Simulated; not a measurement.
# Zr2Mo4, r2SCANh: a self-consistent calculation at fixed positions

Program: an electronic-structure code (development build), plane waves with its own PAW datasets. The cell is strained, with displaced atoms. It was generated, and needn't be a real material.

## Input

Lengths are in Å, energies in eV and positions fractional. Keys for the starting density, mixing and convergence are left out.

```yaml
crystal:
  lattice:
    - [-0.025295, 3.835037, 3.845826]
    - [3.818355, 0.042195, 3.778336]
    - [3.783197, 3.732389, 0.077353]
  atoms:
    - { symbol: Zr, position: [0.01082, 0.970835, 0.021476] }
    - { symbol: Zr, position: [0.187132, 0.245512, 0.321692] }
    - { symbol: Mo, position: [0.647734, 0.593671, 0.63366] }
    - { symbol: Mo, position: [0.110585, 0.636767, 0.594045] }
    - { symbol: Mo, position: [0.583982, 0.562699, 0.179721] }
    - { symbol: Mo, position: [0.643261, 0.102341, 0.636325] }
kpoints:
  mp_grid: { grid: [2, 3, 3], shift: [0, 0, 0] }
magnetization:
  spin_polarized: false
scf:
  occupations: { method: fermi_dirac, width: 0.0137 }
hamiltonian:
  pseudopotentials: { kind: paw }
  xc: r2scanh
basis:
  ecutwfc: 500
```

## Result

The hybrid ran on the mesh above. Its free energy and density were then corrected to a 4×4×4 mesh, by adding the change that an r2SCAN run showed between the two meshes.

- Free energy: -28256.4801 eV per cell, -4709.4133 eV per atom (its zero depends on the PAW datasets)
- Valence electrons: 80
- k-points at the start of the run: 10
- Spin: not polarised

Electrons near each atom are the smooth valence density's integral over a sphere (radii in Å: Zr 1.40, Mo 1.40). The spheres may overlap, only waves up to 11 Å⁻¹ are summed, and the values aren't ionic charges.

| Atom | Electrons |
|---|---|
| Zr 1 | 10.03 |
| Zr 2 | 10.09 |
| Mo 3 | 12.93 |
| Mo 4 | 13.07 |
| Mo 5 | 13.06 |
| Mo 6 | 13.00 |

Long-wave Fourier components of the smooth valence density, as the integral over the cell of the density times exp(-iG·r), in electrons:

| h k l | d, Å | Re | Im |
|---|---|---|---|
| 1 0 0 | 4.444 | -2.15 | 6.87 |
| 1 1 1 | 4.404 | -2.17 | -9.52 |
| 0 1 0 | 4.338 | -8.30 | 4.57 |
| 0 0 1 | 4.285 | -13.3 | 3.31 |
| 0 1 1 | 3.813 | 2.04 | 3.55 |
| 1 1 0 | 3.771 | 6.49 | -0.22 |
| 1 0 1 | 3.760 | -5.65 | -1.13 |
| 2 1 1 | 2.716 | 9.16 | 2.92 |
| 1 -1 0 | 2.699 | 9.58 | -2.02 |
| 1 2 1 | 2.686 | 8.62 | 4.16 |
| 1 0 -1 | 2.677 | 9.57 | 0.01 |
| 1 1 2 | 2.656 | 8.81 | -0.46 |
| 0 1 -1 | 2.613 | 10.3 | -2.14 |
| 1 -1 -1 | 2.311 | 7.79 | 11.1 |

This state isn't known to be the ground state.
